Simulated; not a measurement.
# TiCo2, PBE0: a self-consistent calculation at fixed positions

Program: an electronic-structure code (development build), plane waves with its own PAW datasets. The cell is a known structure type with other elements put in, at an estimated volume. It was generated, and needn't be a real material.

## Input

Lengths are in Å, energies in eV and positions fractional. Keys for the starting density, mixing and convergence are left out.

```yaml
crystal:
  lattice:
    - [3.76275428, 0.0, 0.0]
    - [0.0, 3.76275428, 0.0]
    - [0.0, 0.0, 2.47873761]
  atoms:
    - { symbol: Ti, position: [0.0, 0.0, 0.0], spin: 1.0 }
    - { symbol: Co, position: [0.0, 0.5, 0.5], spin: -3.0 }
    - { symbol: Co, position: [0.5, 0.0, 0.5], spin: 3.0 }
kpoints:
  mp_grid: { grid: [5, 5, 7], shift: [0, 0, 0] }
magnetization:
  spin_polarized: true
scf:
  occupations: { method: fermi_dirac }
hamiltonian:
  pseudopotentials: { kind: paw }
  xc: pbe0
basis:
  ecutwfc: 420
```

## Result

- Free energy: -12744.2331 eV per cell, -4248.0777 eV per atom (its zero depends on the PAW datasets)
- Energy extrapolated to zero smearing: -12744.2282 eV per cell
- Valence electrons: 46
- k-points at the start of the run: 36
- Spin: collinear
- Total spin moment of the cell: about 1.7 μB

Electrons near each atom are the smooth valence density's integral over a sphere (radii in Å: Ti 1.40, Co 1.39). The spheres may overlap, only waves up to 11 Å⁻¹ are summed, and the values aren't ionic charges. The spin moments are the program's own, from other spheres that don't overlap.

| Atom | Electrons | Spin moment, μB |
|---|---|---|
| Ti 1 | 12.30 | -0.48 |
| Co 2 | 17.42 | 1.31 |
| Co 3 | 17.42 | 1.31 |

Long-wave Fourier components of the smooth valence density, as its integral over the cell times exp(-iG·r), in electrons:

| h k l | d, Å | Re | Im |
|---|---|---|---|
| 0 1 0 | 3.763 | 8.54 | 0.00 |
| 1 0 0 | 3.763 | 8.54 | 0.00 |
| 1 1 0 | 2.661 | -16.9 | 0.00 |
| 1 -1 0 | 2.661 | -16.9 | 0.00 |
| 0 0 1 | 2.479 | -16.5 | 0.00 |
| 0 1 1 | 2.070 | 4.91 | 0.00 |
| 0 1 -1 | 2.070 | 4.91 | 0.00 |
| 1 0 1 | 2.070 | 4.91 | 0.00 |
| 1 0 -1 | 2.070 | 4.91 | 0.00 |
| 0 2 0 | 1.881 | 22.5 | 0.00 |
| 2 0 0 | 1.881 | 22.5 | 0.00 |
| 1 1 1 | 1.814 | 21.7 | 0.00 |
| 1 1 -1 | 1.814 | 21.7 | 0.00 |
| 1 -1 1 | 1.814 | 21.7 | 0.00 |

This state isn't known to be the ground state.
